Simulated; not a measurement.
# Co2O6HgPr, a composed functional: a self-consistent calculation at fixed positions

Program: an electronic-structure code (development build), plane waves with its own PAW datasets. The cell is a known structure type with other elements put in, then strained and with its atoms displaced. It was generated, and needn't be a real material.

## Input

Lengths are in Å, energies in eV and positions fractional. Keys for the starting density, mixing and convergence are left out.

```yaml
crystal:
  lattice:
    - [3.798512, -0.009129, -0.001205]
    - [-0.009129, 3.779738, 0.006624]
    - [-0.002353, 0.012934, 7.437208]
  atoms:
    - { symbol: Co, position: [0.480503, 0.478214, 0.259564] }
    - { symbol: Co, position: [0.509669, 0.538894, 0.746175] }
    - { symbol: O, position: [0.512192, 0.015926, 0.201979] }
    - { symbol: O, position: [0.981773, 0.501878, 0.227562] }
    - { symbol: O, position: [0.455453, 0.027787, 0.773729] }
    - { symbol: O, position: [0.99541, 0.497212, 0.777499] }
    - { symbol: Hg, position: [0.981023, 0.983198, 0.002922] }
    - { symbol: Pr, position: [0.023519, 0.977427, 0.497416] }
    - { symbol: O, position: [0.497779, 0.521932, 0.986685] }
    - { symbol: O, position: [0.463928, 0.503929, 0.509732] }
kpoints:
  mp_grid: { grid: [5, 5, 3], shift: [0.5, 0.5, 0.5] }
magnetization:
  spin_polarized: false
scf:
  occupations: { method: fermi_dirac }
  lower_state_search: "off"
hamiltonian:
  pseudopotentials: { kind: paw }
  xc: { exchange: b88, correlation: lyp }
basis:
  ecutwfc: 420
```

## Result

- Free energy: -34474.8890 eV per cell, -3447.4889 eV per atom (its zero depends on the PAW datasets)
- Energy extrapolated to zero smearing: -34474.6071 eV per cell
- Valence electrons: 103
- k-points at the start of the run: 38
- Spin: not polarised

Electrons near each atom are the smooth valence density's integral over a sphere (radii in Å: Co 1.39, O 0.95, Hg 1.40, Pr 1.40). The spheres may overlap, only waves up to 11 Å⁻¹ are summed, and the values aren't ionic charges.

| Atom | Electrons |
|---|---|
| Co 1 | 17.81 |
| Co 2 | 18.38 |
| O 3 | 5.65 |
| O 4 | 5.65 |
| O 5 | 5.64 |
| O 6 | 5.64 |
| Hg 7 | 18.40 |
| Pr 8 | 10.32 |
| O 9 | 5.62 |
| O 10 | 5.79 |

Long-wave Fourier components of the smooth valence density, as its integral over the cell times exp(-iG·r), in electrons:

| h k l | d, Å | Re | Im |
|---|---|---|---|
| 0 0 1 | 7.437 | 10.4 | 0.52 |
| 1 0 0 | 3.799 | -15.2 | -1.72 |
| 0 1 0 | 3.780 | -15.2 | 3.44 |
| 0 0 2 | 3.719 | -14.0 | -0.15 |
| 1 0 -1 | 3.384 | 7.81 | 4.83 |
| 1 0 1 | 3.382 | 7.29 | 2.59 |
| 0 1 1 | 3.374 | 4.47 | 0.19 |
| 0 1 -1 | 3.365 | 13.4 | 1.41 |
| 1 -1 0 | 2.686 | 31.1 | -0.07 |
| 1 1 0 | 2.673 | 29.9 | 1.95 |
| 1 0 -2 | 2.658 | 29.4 | 0.49 |
| 1 0 2 | 2.656 | 30.9 | 0.71 |
| 0 1 2 | 2.655 | 31.2 | -0.37 |
| 0 1 -2 | 2.646 | 30.6 | 4.96 |

This state isn't known to be the ground state.
